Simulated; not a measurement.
# B2Si4Li4Cl4, r2SCAN: a self-consistent calculation at fixed positions

Program: an electronic-structure code (development build), plane waves with its own PAW datasets. The cell is a stack of two films. It was generated, and needn't be a real material.

## Input

Lengths are in Å, energies in eV and positions fractional. Keys for the starting density, mixing and convergence are left out.

```yaml
crystal:
  lattice:
    - [3.411627, -0.118057, -0.007225]
    - [0.735293, 3.128379, 0.01804]
    - [-0.037047, 0.108918, 17.377279]
  atoms:
    - { symbol: B, position: [0.125565, 0.868697, 0.048553] }
    - { symbol: B, position: [0.091609, 0.861776, 0.232614] }
    - { symbol: Si, position: [0.466216, 0.194066, 0.135697] }
    - { symbol: Si, position: [0.425652, 0.195454, 0.323685] }
    - { symbol: Si, position: [0.76935, 0.542698, 0.136574] }
    - { symbol: Si, position: [0.827258, 0.545334, 0.315826] }
    - { symbol: Li, position: [0.042009, 0.15352, 0.461805] }
    - { symbol: Li, position: [0.52046, 0.68924, 0.616234] }
    - { symbol: Li, position: [0.033849, 0.160061, 0.768888] }
    - { symbol: Li, position: [0.514106, 0.704754, 0.91412] }
    - { symbol: Cl, position: [0.524792, 0.71652, 0.463862] }
    - { symbol: Cl, position: [0.039807, 0.200625, 0.607161] }
    - { symbol: Cl, position: [0.544963, 0.680375, 0.765679] }
    - { symbol: Cl, position: [0.027983, 0.222694, 0.916992] }
kpoints:
  mp_grid: { grid: [5, 6, 1], shift: [0.0, 0.0, 0.5] }
magnetization:
  spin_polarized: false
scf:
  occupations: { method: methfessel_paxton, width: 0.017 }
  lower_state_search: "off"
hamiltonian:
  pseudopotentials: { kind: paw }
  xc: r2scan
basis:
  ecutwfc: 500
```

## Result

- Free energy: -8022.0483 eV per cell, -573.0034 eV per atom (its zero depends on the PAW datasets)
- Energy extrapolated to zero smearing: -8022.0483 eV per cell
- Valence electrons: 62
- k-points at the start of the run: 16
- Spin: not polarised

Electrons near each atom are the smooth valence density's integral over a sphere (radii in Å: B 1.15, Si 1.40, Li 1.40, Cl 1.28). The spheres may overlap, only waves up to 11 Å⁻¹ are summed, and the values aren't ionic charges.

| Atom | Electrons |
|---|---|
| B 1 | 2.30 |
| B 2 | 2.59 |
| Si 3 | 4.45 |
| Si 4 | 4.17 |
| Si 5 | 4.46 |
| Si 6 | 4.32 |
| Li 7 | 3.55 |
| Li 8 | 3.34 |
| Li 9 | 3.33 |
| Li 10 | 3.33 |
| Cl 11 | 6.42 |
| Cl 12 | 6.39 |
| Cl 13 | 6.39 |
| Cl 14 | 6.36 |

Long-wave Fourier components of the smooth valence density, as its integral over the cell times exp(-iG·r), in electrons:

| h k l | d, Å | Re | Im |
|---|---|---|---|
| 0 0 1 | 17.376 | -2.69 | 2.05 |
| 0 0 2 | 8.688 | -0.27 | 1.27 |
| 0 0 3 | 5.792 | -3.65 | 1.11 |
| 0 0 4 | 4.344 | -1.95 | 2.17 |
| 0 0 5 | 3.475 | -2.02 | 2.45 |
| 1 0 0 | 3.348 | 0.34 | -0.54 |
| 1 0 -1 | 3.292 | 2.20 | -0.95 |
| 1 0 1 | 3.284 | 2.94 | 0.05 |
| 0 1 0 | 3.152 | 0.46 | 0.58 |
| 1 0 -2 | 3.131 | 2.08 | -0.32 |
| 1 0 2 | 3.117 | 1.16 | -2.97 |
| 0 1 1 | 3.108 | 0.69 | -1.34 |
| 0 1 -1 | 3.095 | -0.47 | -0.93 |
| 0 1 2 | 2.975 | 0.88 | -1.68 |

This state isn't known to be the ground state.
